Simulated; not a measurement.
# Ga11P12, r2SCAN: a self-consistent calculation at fixed positions

Program: an electronic-structure code (development build), plane waves with its own PAW datasets. The cell is a crystal's, with a point defect. It was generated, and needn't be a real material.

## Input

Lengths are in Å, energies in eV and positions fractional. Keys for the starting density, mixing and convergence are left out.

```yaml
crystal:
  lattice:
    - [0.0, 5.45712297, 5.45712297]
    - [5.45712297, 0.0, 5.45712297]
    - [8.18568446, 8.18568446, 0.0]
  atoms:
    - { symbol: Ga, position: [0.0, 0.0, 0.333333333] }
    - { symbol: Ga, position: [0.0, 0.0, 0.666666667] }
    - { symbol: Ga, position: [0.0, 0.5, 0.0] }
    - { symbol: Ga, position: [0.0, 0.5, 0.333333333] }
    - { symbol: Ga, position: [0.0, 0.5, 0.666666667] }
    - { symbol: Ga, position: [0.5, 0.0, 0.0] }
    - { symbol: Ga, position: [0.5, 0.0, 0.333333333] }
    - { symbol: Ga, position: [0.5, 0.0, 0.666666667] }
    - { symbol: Ga, position: [0.5, 0.5, 0.0] }
    - { symbol: Ga, position: [0.5, 0.5, 0.333333333] }
    - { symbol: Ga, position: [0.5, 0.5, 0.666666667] }
    - { symbol: P, position: [0.125, 0.125, 0.083333333], spin: 0.75 }
    - { symbol: P, position: [0.125, 0.125, 0.416666667] }
    - { symbol: P, position: [0.125, 0.125, 0.75], spin: 0.75 }
    - { symbol: P, position: [0.125, 0.625, 0.083333333], spin: 0.75 }
    - { symbol: P, position: [0.125, 0.625, 0.416666667] }
    - { symbol: P, position: [0.125, 0.625, 0.75] }
    - { symbol: P, position: [0.625, 0.125, 0.083333333], spin: 0.75 }
    - { symbol: P, position: [0.625, 0.125, 0.416666667] }
    - { symbol: P, position: [0.625, 0.125, 0.75] }
    - { symbol: P, position: [0.625, 0.625, 0.083333333] }
    - { symbol: P, position: [0.625, 0.625, 0.416666667] }
    - { symbol: P, position: [0.625, 0.625, 0.75] }
kpoints:
  mp_grid: { grid: [3, 3, 2], shift: [0.5, 0.5, 0.5] }
magnetization:
  spin_polarized: true
scf:
  occupations: { method: fermi_dirac, width: 0.0125 }
hamiltonian:
  pseudopotentials: { kind: paw }
  xc: r2scan
basis:
  ecutwfc: 500
```

## Result

- Free energy: -50810.8923 eV per cell, -2209.1692 eV per atom (its zero depends on the PAW datasets)
- Energy extrapolated to zero smearing: -50810.8912 eV per cell
- Valence electrons: 203
- k-points at the start of the run: 6
- Spin: collinear

Electrons near each atom are the smooth valence density's integral over a sphere (radii in Å: Ga 1.40, P 1.39). The spheres may overlap, only waves up to 11 Å⁻¹ are summed, and the values aren't ionic charges. The spin moments are the program's own, from other spheres that don't overlap.

| Atom | Electrons | Spin moment, μB |
|---|---|---|
| Ga 1 | 12.33 | 0.01 |
| Ga 2 | 12.34 | 0.00 |
| Ga 3 | 12.32 | 0.00 |
| Ga 4 | 12.34 | 0.00 |
| Ga 5 | 12.34 | 0.00 |
| Ga 6 | 12.32 | 0.00 |
| Ga 7 | 12.34 | 0.00 |
| Ga 8 | 12.34 | 0.00 |
| Ga 9 | 12.32 | 0.00 |
| Ga 10 | 12.33 | 0.00 |
| Ga 11 | 12.33 | 0.00 |
| P 12 | 4.41 | 0.20 |
| P 13 | 4.65 | 0.04 |
| P 14 | 4.45 | 0.21 |
| P 15 | 4.41 | 0.10 |
| P 16 | 4.66 | 0.01 |
| P 17 | 4.67 | -0.01 |
| P 18 | 4.41 | 0.10 |
| P 19 | 4.66 | 0.01 |
| P 20 | 4.67 | -0.01 |
| P 21 | 4.67 | -0.01 |
| P 22 | 4.66 | -0.01 |
| P 23 | 4.66 | -0.01 |

Long-wave Fourier components of the smooth valence density, as its integral over the cell times exp(-iG·r), in electrons:

| h k l | d, Å | Re | Im |
|---|---|---|---|
| 0 0 1 | 9.452 | -12.3 | 0.03 |
| 1 1 1 | 6.684 | -11.8 | 0.02 |
| 0 1 1 | 6.301 | -11.7 | 0.01 |
| 1 0 1 | 6.301 | -11.7 | 0.01 |
| 0 1 0 | 6.301 | -11.7 | -0.01 |
| 1 0 0 | 6.301 | -11.7 | -0.01 |
| 1 1 2 | 5.457 | -11.3 | 0.03 |
| 1 1 0 | 5.457 | -11.3 | 0.00 |
| 0 0 2 | 4.726 | -10.9 | -0.01 |
| 0 1 2 | 4.585 | -10.8 | 0.02 |
| 1 0 2 | 4.585 | -10.8 | 0.02 |
| 0 1 -1 | 4.585 | -10.8 | -0.01 |
| 1 0 -1 | 4.585 | -10.8 | -0.01 |
| 1 1 3 | 3.859 | -10.1 | 0.01 |

This state isn't known to be the ground state.
